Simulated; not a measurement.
# LuCu5, r2SCAN: a self-consistent calculation at fixed positions

Program: an electronic-structure code (development build), plane waves with its own PAW datasets. The cell matches entry 1524585 of the Crystallography Open Database, at 0.982 times its volume per atom.

## Input

Lengths are in Å, energies in eV and positions fractional. Keys for the starting density, mixing and convergence are left out.

```yaml
crystal:
  lattice:
    - [0.0, 3.46332438, 3.46332438]
    - [3.46332438, 0.0, 3.46332438]
    - [3.46332438, 3.46332438, 0.0]
  atoms:
    - { symbol: Lu, position: [0.0, 0.0, 0.0] }
    - { symbol: Cu, position: [0.625, 0.625, 0.625] }
    - { symbol: Cu, position: [0.125, 0.625, 0.625] }
    - { symbol: Cu, position: [0.625, 0.625, 0.125] }
    - { symbol: Cu, position: [0.625, 0.125, 0.625] }
    - { symbol: Cu, position: [0.25, 0.25, 0.25] }
kpoints:
  mp_grid: { grid: [5, 5, 5], shift: [0.0, 0.0, 0.0] }
magnetization:
  spin_polarized: false
scf:
  occupations: { method: fermi_dirac }
  lower_state_search: "off"
hamiltonian:
  pseudopotentials: { kind: paw }
  xc: r2scan
basis:
  ecutwfc: 500
```

## Result

- Free energy: -47900.9522 eV per cell, -7983.4920 eV per atom (its zero depends on the PAW datasets)
- Energy extrapolated to zero smearing: -47900.8659 eV per cell
- Valence electrons: 120
- k-points at the start of the run: 10
- Spin: not polarised

Electrons near each atom are the smooth valence density's integral over a sphere (radii in Å: Lu 1.40, Cu 1.40). The spheres may overlap, only waves up to 11 Å⁻¹ are summed, and the values aren't ionic charges.

| Atom | Electrons |
|---|---|
| Lu 1 | 22.79 |
| Cu 2 | 18.93 |
| Cu 3 | 18.93 |
| Cu 4 | 18.93 |
| Cu 5 | 18.93 |
| Cu 6 | 18.27 |

Long-wave Fourier components of the smooth valence density, as its integral over the cell times exp(-iG·r), in electrons:

| h k l | d, Å | Re | Im |
|---|---|---|---|
| 0 1 0 | 3.999 | -3.17 | 6.72 |
| 1 0 0 | 3.999 | -3.17 | 6.72 |
| 1 1 1 | 3.999 | -3.17 | -6.72 |
| 0 0 1 | 3.999 | -3.17 | 6.72 |
| 0 1 1 | 3.463 | 3.04 | 0.00 |
| 1 0 1 | 3.463 | 3.04 | 0.00 |
| 1 1 0 | 3.463 | 3.04 | 0.00 |
| 1 1 2 | 2.449 | 28.1 | 0.00 |
| 1 2 1 | 2.449 | 28.1 | 0.00 |
| 1 -1 0 | 2.449 | 28.1 | 0.00 |
| 2 1 1 | 2.449 | 28.1 | 0.00 |
| 0 1 -1 | 2.449 | 28.1 | 0.00 |
| 1 0 -1 | 2.449 | 28.1 | 0.00 |
| 0 1 2 | 2.088 | 29.7 | 28.4 |

This state isn't known to be the ground state.
